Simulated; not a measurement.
# WCCl4, a composed functional: a self-consistent calculation at fixed positions

Program: an electronic-structure code (development build), plane waves with its own PAW datasets. The cell is a known structure type with other elements put in, at an estimated volume. It was generated, and needn't be a real material.

## Input

Lengths are in Å, energies in eV and positions fractional. Keys for the starting density, mixing and convergence are left out.

```yaml
crystal:
  lattice:
    - [0.0, 0.0, 3.96945721]
    - [4.21289064, -4.21289064, 1.98472811]
    - [4.21289064, 4.21289064, -1.98472811]
  atoms:
    - { symbol: W, position: [0.0, 0.0, 0.0] }
    - { symbol: C, position: [0.545, 0.0, 0.0] }
    - { symbol: Cl, position: [0.3373, 0.8085, 0.3253] }
    - { symbol: Cl, position: [0.1458, 0.6747, 0.8085] }
    - { symbol: Cl, position: [0.8205, 0.1915, 0.6747] }
    - { symbol: Cl, position: [0.012, 0.3253, 0.1915] }
kpoints:
  mp_grid: { grid: [5, 3, 3], shift: [0.0, 0.5, 0.5] }
magnetization:
  spin_polarized: false
scf:
  occupations: { method: fermi_dirac, width: 0.0504 }
  lower_state_search: "off"
hamiltonian:
  pseudopotentials: { kind: paw }
  xc: { exchange: { slater: 0.77, pbe: 0.23 }, correlation: pbesol }
basis:
  ecutwfc: 420
```

## Result

- Free energy: -14542.2267 eV per cell, -2423.7045 eV per atom (its zero depends on the PAW datasets)
- Energy extrapolated to zero smearing: -14542.1814 eV per cell
- Valence electrons: 46
- k-points at the start of the run: 23
- Spin: not polarised

Electrons near each atom are the smooth valence density's integral over a sphere (radii in Å: W 1.40, C 1.06, Cl 1.28). The spheres may overlap, only waves up to 11 Å⁻¹ are summed, and the values aren't ionic charges.

| Atom | Electrons |
|---|---|
| W 1 | 13.21 |
| C 2 | 3.74 |
| Cl 3 | 6.17 |
| Cl 4 | 6.17 |
| Cl 5 | 6.17 |
| Cl 6 | 6.17 |

Long-wave Fourier components of the smooth valence density, as its integral over the cell times exp(-iG·r), in electrons:

| h k l | d, Å | Re | Im |
|---|---|---|---|
| 0 0 1 | 5.958 | 13.8 | 0.00 |
| 0 1 0 | 5.958 | 13.8 | 0.00 |
| 0 1 -1 | 4.213 | 9.42 | 0.00 |
| 0 1 1 | 4.213 | 9.42 | 0.00 |
| 1 1 -1 | 3.591 | 12.5 | -2.67 |
| 1 0 0 | 3.591 | 12.5 | -2.67 |
| 1 0 -1 | 3.591 | 12.5 | -2.67 |
| 1 1 0 | 3.591 | 12.5 | -2.67 |
| 0 0 2 | 2.979 | 0.42 | 0.00 |
| 0 2 0 | 2.979 | 0.42 | 0.00 |
| 1 0 1 | 2.733 | 3.65 | 1.08 |
| 1 0 -2 | 2.733 | -4.42 | 5.44 |
| 1 1 -2 | 2.733 | 3.65 | 1.08 |
| 1 2 -1 | 2.733 | -4.41 | 5.44 |

This state isn't known to be the ground state.
